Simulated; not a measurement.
# NaBr6YCs2, PBE: a self-consistent calculation at fixed positions

Program: an electronic-structure code (development build), plane waves with its own PAW datasets. The cell matches entry 4344488 of the Crystallography Open Database, at 1.044 times its volume per atom.

## Input

Lengths are in Å, energies in eV and positions fractional. Keys for the starting density, mixing and convergence are left out.

```yaml
crystal:
  lattice:
    - [0.0, 5.733372, 5.733372]
    - [5.733372, 0.0, 5.733372]
    - [5.733372, 5.733372, 0.0]
  atoms:
    - { symbol: Na, position: [0.5, 0.5, 0.5] }
    - { symbol: Br, position: [0.7554, 0.2446, 0.2446] }
    - { symbol: Br, position: [0.2446, 0.7554, 0.2446] }
    - { symbol: Br, position: [0.2446, 0.7554, 0.7554] }
    - { symbol: Br, position: [0.7554, 0.2446, 0.7554] }
    - { symbol: Br, position: [0.2446, 0.2446, 0.7554] }
    - { symbol: Br, position: [0.7554, 0.7554, 0.2446] }
    - { symbol: "Y", position: [0.0, 0.0, 0.0] }
    - { symbol: Cs, position: [0.25, 0.25, 0.25] }
    - { symbol: Cs, position: [0.75, 0.75, 0.75] }
kpoints:
  mp_grid: { grid: [3, 3, 3], shift: [0.0, 0.0, 0.0] }
magnetization:
  spin_polarized: false
scf:
  occupations: { method: fermi_dirac }
  lower_state_search: "off"
hamiltonian:
  pseudopotentials: { kind: paw }
  xc: pbe
basis:
  ecutwfc: 420
```

## Result

- Free energy: -33394.3164 eV per cell, -3339.4316 eV per atom (its zero depends on the PAW datasets)
- Energy extrapolated to zero smearing: -33394.3164 eV per cell
- Valence electrons: 80
- k-points at the start of the run: 4
- Spin: not polarised

Electrons near each atom are the smooth valence density's integral over a sphere (radii in Å: Na 1.40, Br 1.40, Y 1.40, Cs 1.40). The spheres may overlap, only waves up to 11 Å⁻¹ are summed, and the values aren't ionic charges.

| Atom | Electrons |
|---|---|
| Na 1 | 8.23 |
| Br 2 | 6.11 |
| Br 3 | 6.11 |
| Br 4 | 6.11 |
| Br 5 | 6.11 |
| Br 6 | 6.11 |
| Br 7 | 6.11 |
| Y 8 | 8.76 |
| Cs 9 | 6.67 |
| Cs 10 | 6.67 |

Long-wave Fourier components of the smooth valence density, as its integral over the cell times exp(-iG·r), in electrons:

| h k l | d, Å | Re | Im |
|---|---|---|---|
| 0 0 1 | 6.620 | 1.99 | 0.00 |
| 0 1 0 | 6.620 | 1.99 | 0.00 |
| 1 0 0 | 6.620 | 1.99 | 0.00 |
| 1 1 1 | 6.620 | 1.99 | 0.00 |
| 0 1 1 | 5.733 | 14.9 | 0.00 |
| 1 0 1 | 5.733 | 14.9 | 0.00 |
| 1 1 0 | 5.733 | 14.9 | 0.00 |
| 0 1 -1 | 4.054 | 14.8 | 0.00 |
| 1 0 -1 | 4.054 | 14.8 | 0.00 |
| 1 1 2 | 4.054 | 14.8 | 0.00 |
| 1 2 1 | 4.054 | 14.8 | 0.00 |
| 1 -1 0 | 4.054 | 14.8 | 0.00 |
| 2 1 1 | 4.054 | 14.8 | 0.00 |
| 1 1 -1 | 3.457 | -1.26 | 0.00 |

This state isn't known to be the ground state.
